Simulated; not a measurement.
# Ba2CoMoO6, a composed functional: a self-consistent calculation at fixed positions

Program: an electronic-structure code (development build), plane waves with its own PAW datasets. The cell is a known structure type with other elements put in, at an estimated volume. It was generated, and needn't be a real material.

## Input

Lengths are in Å, energies in eV and positions fractional. Keys for the starting density, mixing and convergence are left out.

```yaml
crystal:
  lattice:
    - [0.0, 3.98347767, 3.98347767]
    - [3.98347767, 0.0, 3.98347767]
    - [3.98347767, 3.98347767, 0.0]
  atoms:
    - { symbol: Ba, position: [0.25, 0.25, 0.25] }
    - { symbol: Ba, position: [0.75, 0.75, 0.75] }
    - { symbol: Co, position: [0.5, 0.5, 0.5] }
    - { symbol: Mo, position: [0.0, 0.0, 0.0] }
    - { symbol: O, position: [0.7568, 0.2432, 0.2432] }
    - { symbol: O, position: [0.2432, 0.7568, 0.2432] }
    - { symbol: O, position: [0.2432, 0.7568, 0.7568] }
    - { symbol: O, position: [0.7568, 0.2432, 0.7568] }
    - { symbol: O, position: [0.2432, 0.2432, 0.7568] }
    - { symbol: O, position: [0.7568, 0.7568, 0.2432] }
kpoints:
  mp_grid: { grid: [4, 4, 4], shift: [0.0, 0.0, 0.0] }
magnetization:
  spin_polarized: false
scf:
  occupations: { method: fermi_dirac }
  lower_state_search: "off"
hamiltonian:
  pseudopotentials: { kind: paw }
  xc: { exchange: r2scan, correlation: pbesol }
basis:
  ecutwfc: 500
```

## Result

- Free energy: -25488.3099 eV per cell, -2548.8310 eV per atom (its zero depends on the PAW datasets)
- Energy extrapolated to zero smearing: -25488.2212 eV per cell
- Valence electrons: 87
- k-points at the start of the run: 8
- Spin: not polarised

Electrons near each atom are the smooth valence density's integral over a sphere (radii in Å: Ba 1.40, Co 1.39, Mo 1.40, O 0.95). The spheres may overlap, only waves up to 11 Å⁻¹ are summed, and the values aren't ionic charges.

| Atom | Electrons |
|---|---|
| Ba 1 | 7.43 |
| Ba 2 | 7.43 |
| Co 3 | 16.75 |
| Mo 4 | 13.58 |
| O 5 | 5.77 |
| O 6 | 5.77 |
| O 7 | 5.77 |
| O 8 | 5.77 |
| O 9 | 5.77 |
| O 10 | 5.77 |

Long-wave Fourier components of the smooth valence density, as its integral over the cell times exp(-iG·r), in electrons:

| h k l | d, Å | Re | Im |
|---|---|---|---|
| 0 0 1 | 4.600 | -2.92 | 0.00 |
| 0 1 0 | 4.600 | -2.92 | 0.00 |
| 1 0 0 | 4.600 | -2.92 | 0.00 |
| 1 1 1 | 4.600 | -2.92 | 0.00 |
| 0 1 1 | 3.983 | 23.3 | 0.00 |
| 1 0 1 | 3.983 | 23.3 | 0.00 |
| 1 1 0 | 3.983 | 23.3 | 0.00 |
| 0 1 -1 | 2.817 | 16.5 | 0.00 |
| 1 0 -1 | 2.817 | 16.5 | 0.00 |
| 1 1 2 | 2.817 | 16.5 | 0.00 |
| 1 2 1 | 2.817 | 16.5 | 0.00 |
| 1 -1 0 | 2.817 | 16.5 | 0.00 |
| 2 1 1 | 2.817 | 16.5 | 0.00 |
| 0 1 2 | 2.402 | -5.60 | 0.00 |

This state isn't known to be the ground state.
